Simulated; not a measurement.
# Ni2Cl4, PBE +U: a self-consistent calculation at fixed positions

Program: an electronic-structure code (development build), plane waves with its own PAW datasets. The cell is a known structure type with other elements put in, at an estimated volume. It was generated, and needn't be a real material.

## Input

Lengths are in Å, energies in eV and positions fractional. Keys for the starting density, mixing and convergence are left out.

```yaml
crystal:
  lattice:
    - [5.539363, 0.0, 0.0]
    - [0.0, 5.539363, 0.0]
    - [0.0, 0.0, 3.64130955]
  atoms:
    - { symbol: Ni, position: [0.0, 0.0, 0.0], spin: -0.48 }
    - { symbol: Ni, position: [0.5, 0.5, 0.5], spin: 0.0 }
    - { symbol: Cl, position: [0.304, 0.304, 0.0] }
    - { symbol: Cl, position: [0.696, 0.696, 0.0] }
    - { symbol: Cl, position: [0.804, 0.196, 0.5] }
    - { symbol: Cl, position: [0.196, 0.804, 0.5] }
kpoints:
  mp_grid: { grid: [3, 3, 5], shift: [0.0, 0.0, 0.0] }
magnetization:
  spin_polarized: true
scf:
  occupations: { method: fermi_dirac }
  lower_state_search: "off"
hamiltonian:
  pseudopotentials: { kind: paw }
  xc: pbe
  hubbard:
    projectors: all-electron-ortho-atomic
    sites: [{ species: Ni, l: d, u_eff: 4.76 }]
basis:
  ecutwfc: 420
```

## Result

- Free energy: -15998.6866 eV per cell, -2666.4478 eV per atom (its zero depends on the PAW datasets)
- Valence electrons: 64
- Spin: collinear
- Total spin moment of the cell: about 0.0 μB

Electrons near each atom are the smooth valence density's integral over a sphere (radii in Å: Ni 1.38, Cl 1.28). The spheres may overlap, only waves up to 11 Å⁻¹ are summed, and the values aren't ionic charges. The spin moments are the program's own, from other spheres that don't overlap.

| Atom | Electrons | Spin moment, μB |
|---|---|---|
| Ni 1 | 17.35 | -1.60 |
| Ni 2 | 17.35 | 1.60 |
| Cl 3 | 6.30 | 0.04 |
| Cl 4 | 6.30 | 0.04 |
| Cl 5 | 6.30 | -0.04 |
| Cl 6 | 6.30 | -0.04 |

Long-wave Fourier components of the smooth valence density, as its integral over the cell times exp(-iG·r), in electrons:

| h k l | d, Å | Re | Im |
|---|---|---|---|
| 1 1 0 | 3.917 | 31.7 | 0.00 |
| 1 -1 0 | 3.917 | 31.7 | 0.00 |
| 0 1 1 | 3.043 | 22.3 | 0.00 |
| 0 1 -1 | 3.043 | 22.3 | 0.00 |
| 1 0 1 | 3.043 | 22.3 | 0.00 |
| 1 0 -1 | 3.043 | 22.3 | 0.00 |
| 0 2 0 | 2.770 | 16.3 | 0.00 |
| 2 0 0 | 2.770 | 16.3 | 0.00 |
| 1 1 1 | 2.667 | -10.3 | 0.00 |
| 1 1 -1 | 2.667 | -10.3 | 0.00 |
| 1 -1 1 | 2.667 | 10.3 | 0.00 |
| 1 -1 -1 | 2.667 | 10.3 | 0.00 |
| 1 2 0 | 2.477 | 6.00 | 0.00 |
| 1 -2 0 | 2.477 | -6.00 | 0.00 |

This state isn't known to be the ground state.
